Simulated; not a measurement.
# Re2Sb3, PBE with spin-orbit coupling: a self-consistent calculation at fixed positions

Program: an electronic-structure code (development build), plane waves with its own PAW datasets. The cell is a known structure type with other elements put in, at an estimated volume. It was generated, and needn't be a real material.

## Input

Lengths are in Å, energies in eV and positions fractional. Keys for the starting density, mixing and convergence are left out.

```yaml
crystal:
  lattice:
    - [1.968668, 3.409831, 0.0]
    - [-1.968668, 3.409831, 0.0]
    - [0.0, -2.273218, 9.090068]
  atoms:
    - { symbol: Re, position: [0.40046, 0.40046, 0.20138] }
    - { symbol: Re, position: [0.59954, 0.59954, 0.79862] }
    - { symbol: Sb, position: [0.0, 0.0, 0.0] }
    - { symbol: Sb, position: [0.7903, 0.7903, 0.3709] }
    - { symbol: Sb, position: [0.2097, 0.2097, 0.6291] }
kpoints:
  mp_grid: { grid: [5, 5, 2], shift: [0.0, 0.0, 0.5] }
magnetization:
  noncollinear: true
  spin_orbit: true
scf:
  occupations: { method: methfessel_paxton, width: 0.0175 }
hamiltonian:
  pseudopotentials: { kind: paw_fr }
  xc: pbe
basis:
  ecutwfc: 420
```

## Result

- Free energy: -41245.8980 eV per cell, -8249.1796 eV per atom (its zero depends on the PAW datasets)
- Energy extrapolated to zero smearing: -41245.8979 eV per cell
- Valence electrons: 75
- k-points at the start of the run: 15
- Spin: spinor wavefunctions, with every site's spin moment under 0.01 μB

Electrons near each atom are the smooth valence density's integral over a sphere (radii in Å: Re 1.40, Sb 1.40). The spheres may overlap, only waves up to 11 Å⁻¹ are summed, and the values aren't ionic charges.

| Atom | Electrons |
|---|---|
| Re 1 | 13.41 |
| Re 2 | 13.41 |
| Sb 3 | 13.09 |
| Sb 4 | 13.15 |
| Sb 5 | 13.15 |

Long-wave Fourier components of the smooth valence density, as its integral over the cell times exp(-iG·r), in electrons:

| h k l | d, Å | Re | Im |
|---|---|---|---|
| 0 0 1 | 9.090 | 3.10 | 0.00 |
| 0 0 2 | 4.545 | -8.26 | 0.00 |
| 0 1 0 | 3.384 | -0.45 | 0.00 |
| 1 0 0 | 3.384 | -0.45 | 0.00 |
| 1 1 -1 | 3.384 | -0.46 | 0.00 |
| 1 0 -1 | 3.308 | -1.46 | 0.00 |
| 0 1 -1 | 3.308 | -1.46 | 0.00 |
| 1 1 0 | 3.308 | -1.46 | 0.00 |
| 0 1 1 | 3.050 | 5.11 | 0.00 |
| 1 0 1 | 3.050 | 5.11 | 0.00 |
| 1 1 -2 | 3.050 | 5.11 | 0.00 |
| 0 0 3 | 3.030 | 9.55 | 0.00 |
| 0 1 -2 | 2.891 | 40.5 | 0.00 |
| 1 0 -2 | 2.891 | 40.5 | 0.00 |

A later search on this cell and these settings reached a state 9.6 meV per atom lower, so the state above isn't the ground state.
